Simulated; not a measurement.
# S4Cl4Nb2, r2SCAN: a self-consistent calculation at fixed positions

Program: an electronic-structure code (development build), plane waves with its own PAW datasets. The cell matches entry 1540014 of the Crystallography Open Database, at 1.025 times its volume per atom.

## Input

Lengths are in Å, energies in eV and positions fractional. Keys for the starting density, mixing and convergence are left out.

```yaml
crystal:
  lattice:
    - [-0.38161339, 5.60235352, 3.15349034]
    - [5.97188804, 0.0, 3.15349034]
    - [6.35350143, 5.60235352, 0.0]
  atoms:
    - { symbol: S, position: [0.856, 0.182, 0.144] }
    - { symbol: S, position: [0.144, 0.818, 0.856] }
    - { symbol: Cl, position: [0.431, 0.249, 0.985] }
    - { symbol: Cl, position: [0.985, 0.335, 0.431] }
    - { symbol: Cl, position: [0.569, 0.751, 0.015] }
    - { symbol: Cl, position: [0.015, 0.665, 0.569] }
    - { symbol: Nb, position: [0.13, 0.87, 0.13] }
    - { symbol: Nb, position: [0.87, 0.13, 0.87] }
    - { symbol: S, position: [0.657, 0.803, 0.343] }
    - { symbol: S, position: [0.343, 0.197, 0.657] }
kpoints:
  mp_grid: { grid: [4, 4, 4], shift: [0.0, 0.0, 0.0] }
magnetization:
  spin_polarized: false
scf:
  occupations: { method: fermi_dirac }
  lower_state_search: "off"
hamiltonian:
  pseudopotentials: { kind: paw }
  xc: r2scan
basis:
  ecutwfc: 500
```

## Result

- Free energy: -17096.8748 eV per cell, -1709.6875 eV per atom (its zero depends on the PAW datasets)
- Energy extrapolated to zero smearing: -17096.8747 eV per cell
- Valence electrons: 78
- k-points at the start of the run: 24
- Spin: not polarised

Electrons near each atom are the smooth valence density's integral over a sphere (radii in Å: S 1.32, Cl 1.28, Nb 1.40). The spheres may overlap, only waves up to 11 Å⁻¹ are summed, and the values aren't ionic charges.

| Atom | Electrons |
|---|---|
| S 1 | 5.48 |
| S 2 | 5.48 |
| Cl 3 | 6.24 |
| Cl 4 | 6.24 |
| Cl 5 | 6.24 |
| Cl 6 | 6.24 |
| Nb 7 | 11.27 |
| Nb 8 | 11.27 |
| S 9 | 5.49 |
| S 10 | 5.49 |

Long-wave Fourier components of the smooth valence density, as its integral over the cell times exp(-iG·r), in electrons:

| h k l | d, Å | Re | Im |
|---|---|---|---|
| 0 1 1 | 6.308 | 25.5 | 0.00 |
| 1 0 1 | 5.602 | -2.53 | 0.00 |
| 0 0 1 | 5.244 | 15.4 | 0.00 |
| 1 0 0 | 5.244 | 15.4 | 0.00 |
| 0 1 0 | 4.856 | 14.4 | 0.00 |
| 1 1 1 | 4.856 | 14.4 | 0.00 |
| 1 1 2 | 4.189 | -1.40 | 0.00 |
| 1 -1 0 | 4.189 | -1.40 | 0.00 |
| 0 1 2 | 3.522 | 2.55 | 0.00 |
| 1 -1 -1 | 3.522 | 2.55 | 0.00 |
| 0 2 1 | 3.183 | 8.26 | 0.00 |
| 1 2 2 | 3.183 | 8.26 | 0.00 |
| 1 0 2 | 3.161 | -11.9 | 0.00 |
| 2 0 1 | 3.161 | -11.9 | 0.00 |

This state isn't known to be the ground state.
